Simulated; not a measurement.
# CaMg2As2P, a composed functional: a self-consistent calculation at fixed positions

Program: an electronic-structure code (development build), plane waves with its own PAW datasets. The cell is a crystal's, with a point defect. It was generated, and needn't be a real material.

## Input

Lengths are in Å, energies in eV and positions fractional. Keys for the starting density, mixing and convergence are left out.

```yaml
crystal:
  lattice:
    - [2.23253, 3.926918, -0.036342]
    - [-2.369156, 4.005799, -0.022047]
    - [-0.023485, -0.055382, 7.293612]
  atoms:
    - { symbol: Ca, position: [0.990579, 0.014445, 0.996661] }
    - { symbol: Mg, position: [0.308055, 0.360286, 0.653928] }
    - { symbol: Mg, position: [0.693428, 0.612463, 0.343539] }
    - { symbol: As, position: [0.344175, 0.340489, 0.250043] }
    - { symbol: As, position: [0.677457, 0.664836, 0.748131] }
    - { symbol: P, position: [0.082874, 0.912864, 0.459161] }
kpoints:
  mp_grid: { grid: [3, 3, 2], shift: [0, 0, 0] }
magnetization:
  spin_polarized: false
scf:
  occupations: { method: gaussian, width: 0.0561 }
hamiltonian:
  pseudopotentials: { kind: paw }
  xc:
    exchange: pbe
    correlation: pbe
    exx: { coeff: 0.207, omega: 0.208 }
total_charge: 1
basis:
  ecutwfc: 420
```

## Result

The hybrid ran on the mesh above. Its free energy and density were then corrected to a 5×5×3 mesh, by adding the change that a PBE run showed between the two meshes.

- Free energy: -16145.7645 eV per cell, -2690.9608 eV per atom (its zero depends on the PAW datasets)
- Valence electrons: 64
- k-points at the start of the run: 10
- Spin: not polarised

Electrons near each atom are the smooth valence density's integral over a sphere (radii in Å: Ca 1.40, Mg 1.40, As 1.40, P 1.39). The spheres may overlap, only waves up to 11 Å⁻¹ are summed, and the values aren't ionic charges.

| Atom | Electrons |
|---|---|
| Ca 1 | 8.27 |
| Mg 2 | 8.87 |
| Mg 3 | 8.99 |
| As 4 | 13.90 |
| As 5 | 13.93 |
| P 6 | 4.12 |

Long-wave Fourier components of the smooth valence density, as its integral over the cell times exp(-iG·r), in electrons:

| h k l | d, Å | Re | Im |
|---|---|---|---|
| 0 0 1 | 7.293 | -5.85 | -0.91 |
| 0 1 0 | 4.039 | -14.4 | 0.19 |
| 1 1 0 | 3.964 | -8.14 | 0.23 |
| 1 0 0 | 3.920 | -8.13 | -0.10 |
| 0 0 2 | 3.646 | -19.7 | 1.18 |
| 0 1 -1 | 3.536 | 20.0 | -2.05 |
| 0 1 1 | 3.531 | 0.53 | -0.59 |
| 1 1 -1 | 3.505 | -0.43 | 3.09 |
| 1 0 -1 | 3.472 | 15.0 | 0.56 |
| 1 1 1 | 3.461 | 15.6 | -2.98 |
| 1 0 1 | 3.434 | -0.34 | 2.27 |
| 0 1 -2 | 2.709 | 28.4 | -0.06 |
| 0 1 2 | 2.704 | 10.3 | 0.42 |
| 1 1 -2 | 2.704 | 5.85 | -2.39 |

This state isn't known to be the ground state.
